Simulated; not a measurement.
# NAgO2, r2SCANh: a self-consistent calculation at fixed positions

Program: an electronic-structure code (development build), plane waves with its own PAW datasets. The cell is strained, with displaced atoms. It was generated, and needn't be a real material.

## Input

Lengths are in Å, energies in eV and positions fractional. Keys for the starting density, mixing and convergence are left out.

```yaml
crystal:
  lattice:
    - [-1.756494, 3.050818, 2.563872]
    - [3.535022, 0.001143, 0.013643]
    - [1.758493, 3.091567, -2.611053]
  atoms:
    - { symbol: "N", position: [0.444692, 0.450791, 0.557161] }
    - { symbol: Ag, position: [0.000479, 0.935783, 0.051474] }
    - { symbol: O, position: [0.726323, 0.584751, 0.594378] }
    - { symbol: O, position: [0.379137, 0.540619, 0.251417] }
kpoints:
  mp_grid: { grid: [3, 4, 3], shift: [0, 0, 0] }
magnetization:
  spin_polarized: false
scf:
  occupations: { method: fermi_dirac }
hamiltonian:
  pseudopotentials: { kind: paw }
  xc: r2scanh
basis:
  ecutwfc: 500
```

## Result

The hybrid ran on the mesh above. Its free energy and density were then corrected to a 5×6×5 mesh, by adding the change that an r2SCAN run showed between the two meshes.

- Free energy: -9120.2059 eV per cell, -2280.0515 eV per atom (its zero depends on the PAW datasets)
- Valence electrons: 36
- k-points at the start of the run: 19
- Spin: not polarised

Electrons near each atom are the smooth valence density's integral over a sphere (radii in Å: N 1.02, Ag 1.40, O 0.95). The spheres may overlap, only waves up to 11 Å⁻¹ are summed, and the values aren't ionic charges.

| Atom | Electrons |
|---|---|
| N 1 | 6.19 |
| Ag 2 | 17.87 |
| O 3 | 6.17 |
| O 4 | 5.87 |

Long-wave Fourier components of the smooth valence density, as the integral over the cell of the density times exp(-iG·r), in electrons:

| h k l | d, Å | Re | Im |
|---|---|---|---|
| 0 0 1 | 3.994 | 6.53 | -5.62 |
| 1 0 0 | 3.934 | 7.01 | 0.08 |
| 1 0 1 | 3.071 | 10.3 | -4.87 |
| 0 1 1 | 3.065 | 19.1 | 1.17 |
| 1 -1 0 | 3.063 | 20.2 | -4.62 |
| 0 1 0 | 2.932 | 0.70 | 7.17 |
| 1 -1 -1 | 2.911 | 1.86 | 1.20 |
| 1 0 -1 | 2.594 | 17.9 | -0.25 |
| 1 -1 1 | 2.129 | 7.38 | -3.88 |
| 0 1 2 | 2.122 | 10.7 | 1.09 |
| 1 1 1 | 2.112 | 11.3 | -1.03 |
| 2 -1 0 | 2.103 | 9.29 | -5.24 |
| 0 0 2 | 1.997 | 6.11 | -9.18 |
| 0 1 -1 | 1.994 | 9.91 | 4.24 |

This state isn't known to be the ground state.
